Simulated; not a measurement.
# Cs2Cl6Mo, HSE06: a self-consistent calculation at fixed positions

Program: an electronic-structure code (development build), plane waves with its own PAW datasets. The cell is a crystal's, with a point defect. It was generated, and needn't be a real material.

## Input

Lengths are in Å, energies in eV and positions fractional. Keys for the starting density, mixing and convergence are left out.

```yaml
crystal:
  lattice:
    - [0.026119, 5.060411, 5.119106]
    - [5.104314, -0.004197, 5.149422]
    - [5.142811, 5.129223, -0.042694]
  atoms:
    - { symbol: Cs, position: [0.264572, 0.246518, 0.247085] }
    - { symbol: Cs, position: [0.723605, 0.754023, 0.749075] }
    - { symbol: Cl, position: [0.007942, 0.987307, 0.977151] }
    - { symbol: Cl, position: [0.242413, 0.729195, 0.258095] }
    - { symbol: Cl, position: [0.218346, 0.781739, 0.762129] }
    - { symbol: Cl, position: [0.785012, 0.219218, 0.768252] }
    - { symbol: Cl, position: [0.757169, 0.253594, 0.230297] }
    - { symbol: Cl, position: [0.199052, 0.222814, 0.81012] }
    - { symbol: Mo, position: [0.764832, 0.772794, 0.247536] }
kpoints:
  mp_grid: { grid: [2, 2, 2], shift: [0, 0, 0] }
magnetization:
  spin_polarized: false
scf:
  occupations: { method: fermi_dirac }
hamiltonian:
  pseudopotentials: { kind: paw }
  xc: hse06
basis:
  ecutwfc: 420
```

## Result

The hybrid ran on the mesh above. Its free energy and density were then corrected to a 3×3×3 mesh, by adding the change that a PBE run showed between the two meshes.

- Free energy: -22787.1333 eV per cell, -2531.9037 eV per atom (its zero depends on the PAW datasets)
- Valence electrons: 74
- k-points at the start of the run: 8
- Spin: not polarised

Electrons near each atom are the smooth valence density's integral over a sphere (radii in Å: Cs 1.40, Cl 1.28, Mo 1.40). The spheres may overlap, only waves up to 11 Å⁻¹ are summed, and the values aren't ionic charges.

| Atom | Electrons |
|---|---|
| Cs 1 | 6.69 |
| Cs 2 | 6.69 |
| Cl 3 | 6.38 |
| Cl 4 | 6.16 |
| Cl 5 | 6.23 |
| Cl 6 | 6.23 |
| Cl 7 | 6.16 |
| Cl 8 | 6.31 |
| Mo 9 | 12.26 |

Long-wave Fourier components of the smooth valence density, as the integral over the cell of the density times exp(-iG·r), in electrons:

| h k l | d, Å | Re | Im |
|---|---|---|---|
| 0 0 1 | 5.971 | 9.65 | -5.37 |
| 0 1 0 | 5.911 | 10.0 | 5.81 |
| 1 1 1 | 5.905 | 12.5 | 6.05 |
| 1 0 0 | 5.864 | 9.95 | 5.42 |
| 1 1 0 | 5.155 | 0.34 | 0.37 |
| 0 1 1 | 5.110 | 10.0 | 0.32 |
| 1 0 1 | 5.096 | 10.4 | 1.67 |
| 0 1 -1 | 3.650 | -0.22 | -4.36 |
| 1 0 -1 | 3.633 | 0.06 | -2.70 |
| 1 1 2 | 3.631 | 8.07 | -0.63 |
| 1 2 1 | 3.625 | -0.63 | 6.11 |
| 2 1 1 | 3.599 | -0.53 | 3.72 |
| 1 -1 0 | 3.586 | 8.76 | 1.37 |
| 1 1 -1 | 3.121 | -1.80 | -5.42 |

This state isn't known to be the ground state.
